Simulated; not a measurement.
# Gd4In2Ge4, PBE: a self-consistent calculation at fixed positions

Program: an electronic-structure code (development build), plane waves with its own PAW datasets. The cell is disordered. It was generated, and needn't be a real material.

## Input

Lengths are in Å, energies in eV and positions fractional. Keys for the starting density, mixing and convergence are left out.

```yaml
crystal:
  lattice:
    - [6.314197, 0.388269, 0.167182]
    - [0.789121, 6.167894, 0.338107]
    - [0.882279, 0.01421, 6.363295]
  atoms:
    - { symbol: Gd, position: [0.711108, 0.026895, 0.770724] }
    - { symbol: Gd, position: [0.592843, 0.555606, 0.680446] }
    - { symbol: Gd, position: [0.34437, 0.299056, 0.128306] }
    - { symbol: Gd, position: [0.041562, 0.698905, 0.413503] }
    - { symbol: In, position: [0.774221, 0.441587, 0.144453] }
    - { symbol: In, position: [0.361221, 0.820217, 0.048978] }
    - { symbol: Ge, position: [0.132385, 0.106725, 0.826429] }
    - { symbol: Ge, position: [0.675293, 0.916955, 0.21505] }
    - { symbol: Ge, position: [0.385845, 0.977636, 0.513481] }
    - { symbol: Ge, position: [0.022802, 0.163357, 0.447226] }
kpoints:
  mp_grid: { grid: [3, 3, 3], shift: [0.0, 0.0, 0.5] }
magnetization:
  spin_polarized: false
scf:
  occupations: { method: fermi_dirac }
  lower_state_search: "off"
hamiltonian:
  pseudopotentials: { kind: paw }
  xc: pbe
basis:
  ecutwfc: 420
```

## Result

- Free energy: -65677.2709 eV per cell, -6567.7271 eV per atom (its zero depends on the PAW datasets)
- Energy extrapolated to zero smearing: -65675.7108 eV per cell
- Valence electrons: 154
- k-points at the start of the run: 14
- Spin: not polarised

Electrons near each atom are the smooth valence density's integral over a sphere (radii in Å: Gd 1.40, In 1.40, Ge 1.40). The spheres may overlap, only waves up to 11 Å⁻¹ are summed, and the values aren't ionic charges.

| Atom | Electrons |
|---|---|
| Gd 1 | 16.04 |
| Gd 2 | 15.93 |
| Gd 3 | 16.00 |
| Gd 4 | 15.96 |
| In 5 | 11.45 |
| In 6 | 11.79 |
| Ge 7 | 12.99 |
| Ge 8 | 13.05 |
| Ge 9 | 13.22 |
| Ge 10 | 13.10 |

Long-wave Fourier components of the smooth valence density, as its integral over the cell times exp(-iG·r), in electrons:

| h k l | d, Å | Re | Im |
|---|---|---|---|
| 0 0 1 | 6.332 | -5.34 | -6.32 |
| 1 0 0 | 6.142 | -10.1 | 1.09 |
| 0 1 0 | 6.110 | 25.4 | -1.86 |
| 1 0 1 | 4.789 | -24.8 | -7.09 |
| 1 1 0 | 4.782 | -8.06 | -16.6 |
| 0 1 1 | 4.496 | -0.59 | -0.10 |
| 0 1 -1 | 4.303 | -8.37 | -20.2 |
| 1 1 1 | 4.133 | 12.4 | 20.1 |
| 1 0 -1 | 4.106 | -10.0 | 6.26 |
| 1 -1 0 | 3.988 | 8.28 | 0.62 |
| 1 1 -1 | 3.562 | -15.1 | -13.2 |
| 1 -1 1 | 3.487 | -1.49 | 18.1 |
| 1 -1 -1 | 3.272 | 10.4 | -6.45 |
| 0 0 2 | 3.166 | -5.42 | -10.6 |

This state isn't known to be the ground state.
